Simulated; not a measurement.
# Cu5Br5, PBE: a self-consistent calculation at fixed positions

Program: an electronic-structure code (development build), plane waves with its own PAW datasets. The cell is a slab in vacuum. It was generated, and needn't be a real material.

## Input

Lengths are in Å, energies in eV and positions fractional. Keys for the starting density, mixing and convergence are left out.

```yaml
crystal:
  lattice:
    - [6.119485, 0.0, 0.0]
    - [0.069543, -4.320954, 0.0]
    - [0.0, 0.0, 25.27040358]
  atoms:
    - { symbol: Cu, position: [0.221854, 0.247755, 0.32395637] }
    - { symbol: Cu, position: [0.752949, 0.728641, 0.40342706] }
    - { symbol: Cu, position: [0.25384, 0.233913, 0.50584066] }
    - { symbol: Cu, position: [0.732721, 0.738114, 0.59863247] }
    - { symbol: Cu, position: [0.254949, 0.221976, 0.67604363] }
    - { symbol: Br, position: [0.725335, 0.243101, 0.32685038] }
    - { symbol: Br, position: [0.261903, 0.813931, 0.41578707] }
    - { symbol: Br, position: [0.754577, 0.230316, 0.49889874] }
    - { symbol: Br, position: [0.246803, 0.696184, 0.57766798] }
    - { symbol: Br, position: [0.694527, 0.272598, 0.67477732] }
kpoints:
  mp_grid: { grid: [3, 4, 1], shift: [0.0, 0.0, 0.0] }
magnetization:
  spin_polarized: false
scf:
  occupations: { method: fermi_dirac }
hamiltonian:
  pseudopotentials: { kind: paw }
  xc: pbe
basis:
  ecutwfc: 420
efield:
  axis: 3
  dipole_correction: true
```

## Result

- Free energy: -47038.1376 eV per cell, -4703.8138 eV per atom (its zero depends on the PAW datasets)
- Energy extrapolated to zero smearing: -47038.0770 eV per cell
- Valence electrons: 130
- k-points at the start of the run: 7
- Spin: not polarised

Electrons near each atom are the smooth valence density's integral over a sphere (radii in Å: Cu 1.40, Br 1.40). The spheres may overlap, only waves up to 11 Å⁻¹ are summed, and the values aren't ionic charges.

| Atom | Electrons |
|---|---|
| Cu 1 | 17.80 |
| Cu 2 | 17.82 |
| Cu 3 | 17.87 |
| Cu 4 | 17.84 |
| Cu 5 | 17.85 |
| Br 6 | 5.93 |
| Br 7 | 5.93 |
| Br 8 | 5.94 |
| Br 9 | 5.96 |
| Br 10 | 5.94 |

Long-wave Fourier components of the smooth valence density, as its integral over the cell times exp(-iG·r), in electrons:

| h k l | d, Å | Re | Im |
|---|---|---|---|
| 0 0 1 | 25.270 | -92.1 | 0.62 |
| 0 0 2 | 12.635 | 14.9 | -1.05 |
| 0 0 3 | 8.424 | 32.9 | 1.43 |
| 0 0 4 | 6.318 | -23.1 | -2.07 |
| 1 0 0 | 6.119 | -2.51 | -11.8 |
| 1 0 1 | 5.947 | 2.80 | -1.62 |
| 1 0 -1 | 5.947 | 1.14 | 8.88 |
| 1 0 2 | 5.507 | -2.32 | 13.8 |
| 1 0 -2 | 5.507 | 0.77 | 3.10 |
| 0 0 5 | 5.054 | -11.3 | 2.91 |
| 1 0 3 | 4.950 | 1.90 | -3.01 |
| 1 0 -3 | 4.950 | -2.60 | -1.34 |
| 1 0 4 | 4.395 | -2.03 | -29.6 |
| 1 0 -4 | 4.395 | 4.35 | -23.3 |

This state isn't known to be the ground state.
